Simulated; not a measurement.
# Ga3TiCrF6Mg, a composed functional: a self-consistent calculation at fixed positions

Program: an electronic-structure code (development build), plane waves with its own PAW datasets. The cell is a stack of two films. It was generated, and needn't be a real material.

## Input

Lengths are in Å, energies in eV and positions fractional. Keys for the starting density, mixing and convergence are left out.

```yaml
crystal:
  lattice:
    - [5.237253, 0.04675, 0.032066]
    - [-0.048671, -5.30398, -0.134368]
    - [0.041265, 0.166089, 6.620484]
  atoms:
    - { symbol: Ga, position: [0.427633, 0.990895, 0.181202] }
    - { symbol: Ga, position: [0.933587, 0.758555, 0.168388] }
    - { symbol: Ga, position: [0.929309, 0.246643, 0.177862] }
    - { symbol: Ti, position: [0.42243, 0.506417, 0.18141] }
    - { symbol: Cr, position: [0.416042, 0.036425, 0.776872] }
    - { symbol: F, position: [0.708834, 0.854977, 0.721375] }
    - { symbol: F, position: [0.20598, 0.758535, 0.832761] }
    - { symbol: F, position: [0.299712, 0.025366, 0.504056] }
    - { symbol: F, position: [0.112059, 0.230447, 0.829727] }
    - { symbol: F, position: [0.604132, 0.325297, 0.713891] }
    - { symbol: F, position: [0.015702, 0.512063, 0.490982] }
    - { symbol: Mg, position: [0.902833, 0.53356, 0.775024] }
kpoints:
  mp_grid: { grid: [4, 4, 3], shift: [0.5, 0.0, 0.0] }
magnetization:
  spin_polarized: false
scf:
  occupations: { method: fermi_dirac }
  lower_state_search: "off"
hamiltonian:
  pseudopotentials: { kind: paw }
  xc: { exchange: rpbe, correlation: pbe }
basis:
  ecutwfc: 420
```

## Result

- Free energy: -24043.0427 eV per cell, -2003.5869 eV per atom (its zero depends on the PAW datasets)
- Energy extrapolated to zero smearing: -24042.7935 eV per cell
- Valence electrons: 117
- k-points at the start of the run: 24
- Spin: not polarised

Electrons near each atom are the smooth valence density's integral over a sphere (radii in Å: Ga 1.40, Ti 1.40, Cr 1.40, F 0.96, Mg 1.40). The spheres may overlap, only waves up to 11 Å⁻¹ are summed, and the values aren't ionic charges.

| Atom | Electrons |
|---|---|
| Ga 1 | 12.01 |
| Ga 2 | 11.88 |
| Ga 3 | 11.84 |
| Ti 4 | 10.55 |
| Cr 5 | 14.31 |
| F 6 | 6.75 |
| F 7 | 6.76 |
| F 8 | 6.69 |
| F 9 | 6.75 |
| F 10 | 6.76 |
| F 11 | 6.69 |
| Mg 12 | 9.67 |

Long-wave Fourier components of the smooth valence density, as its integral over the cell times exp(-iG·r), in electrons:

| h k l | d, Å | Re | Im |
|---|---|---|---|
| 0 0 1 | 6.614 | 14.3 | 4.54 |
| 0 1 0 | 5.298 | 7.68 | -1.06 |
| 1 0 0 | 5.236 | 2.83 | -8.27 |
| 0 1 -1 | 4.240 | 0.15 | -1.34 |
| 1 0 1 | 4.129 | 0.98 | -5.21 |
| 1 0 -1 | 4.082 | 1.16 | 4.95 |
| 0 1 1 | 4.037 | 4.21 | 4.75 |
| 1 -1 0 | 3.758 | -20.2 | -17.1 |
| 1 1 0 | 3.692 | -23.6 | -10.0 |
| 1 -1 1 | 3.331 | 15.0 | -3.97 |
| 0 0 2 | 3.307 | -43.4 | -18.4 |
| 1 1 -1 | 3.261 | 3.00 | 13.8 |
| 1 -1 -1 | 3.207 | -8.67 | 12.9 |
| 1 1 1 | 3.188 | 9.25 | -12.5 |

This state isn't known to be the ground state.
